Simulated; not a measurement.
# Ga3Cu3La3, PBE: a self-consistent calculation at fixed positions

Program: an electronic-structure code (development build), plane waves with its own PAW datasets. The cell is a known structure type with other elements put in, then strained and with its atoms displaced. It was generated, and needn't be a real material.

## Input

Lengths are in Å, energies in eV and positions fractional. Keys for the starting density, mixing and convergence are left out.

```yaml
crystal:
  lattice:
    - [7.651475, 0.008931, -0.020686]
    - [-3.818003, 6.43755, 0.019782]
    - [-0.012506, 0.006589, 4.757436]
  atoms:
    - { symbol: Ga, position: [0.395756, 0.689788, 0.492007] }
    - { symbol: Ga, position: [0.694281, 0.386644, 0.446478] }
    - { symbol: Ga, position: [0.967948, 0.005262, 0.056784] }
    - { symbol: Cu, position: [0.298464, 0.023643, 0.451197] }
    - { symbol: Cu, position: [0.74512, 0.740179, 0.558691] }
    - { symbol: Cu, position: [0.037782, 0.245136, 0.593595] }
    - { symbol: La, position: [0.581978, 0.011674, 0.053319] }
    - { symbol: La, position: [0.434209, 0.388455, 0.961251] }
    - { symbol: La, position: [0.038922, 0.609523, 0.966856] }
kpoints:
  mp_grid: { grid: [3, 3, 4], shift: [0.0, 0.5, 0.5] }
magnetization:
  spin_polarized: false
scf:
  occupations: { method: fermi_dirac }
  lower_state_search: "off"
hamiltonian:
  pseudopotentials: { kind: paw }
  xc: pbe
basis:
  ecutwfc: 420
```

## Result

- Free energy: -49976.3067 eV per cell, -5552.9230 eV per atom (its zero depends on the PAW datasets)
- Energy extrapolated to zero smearing: -49976.1833 eV per cell
- Valence electrons: 129
- k-points at the start of the run: 18
- Spin: not polarised

Electrons near each atom are the smooth valence density's integral over a sphere (radii in Å: Ga 1.40, Cu 1.40, La 1.40). The spheres may overlap, only waves up to 11 Å⁻¹ are summed, and the values aren't ionic charges.

| Atom | Electrons |
|---|---|
| Ga 1 | 11.93 |
| Ga 2 | 11.99 |
| Ga 3 | 11.81 |
| Cu 4 | 18.22 |
| Cu 5 | 18.30 |
| Cu 6 | 18.15 |
| La 7 | 8.24 |
| La 8 | 8.19 |
| La 9 | 8.11 |

Long-wave Fourier components of the smooth valence density, as its integral over the cell times exp(-iG·r), in electrons:

| h k l | d, Å | Re | Im |
|---|---|---|---|
| 1 0 0 | 6.586 | 2.51 | 1.65 |
| 1 -1 0 | 6.572 | 16.6 | -0.33 |
| 0 1 0 | 6.442 | 10.9 | -0.51 |
| 0 0 1 | 4.757 | -37.0 | 3.15 |
| 1 -1 -1 | 3.865 | 8.31 | -6.26 |
| 1 0 -1 | 3.862 | 11.6 | -8.59 |
| 1 0 1 | 3.851 | 5.64 | 10.5 |
| 1 -1 1 | 3.843 | -18.4 | 11.2 |
| 0 1 1 | 3.832 | 3.54 | -12.8 |
| 2 -1 0 | 3.826 | 13.4 | 28.8 |
| 0 1 -1 | 3.822 | 2.42 | 6.27 |
| 1 1 0 | 3.749 | -3.84 | -27.5 |
| 1 -2 0 | 3.741 | 6.25 | -9.12 |
| 2 0 0 | 3.293 | -0.69 | 4.90 |

This state isn't known to be the ground state.
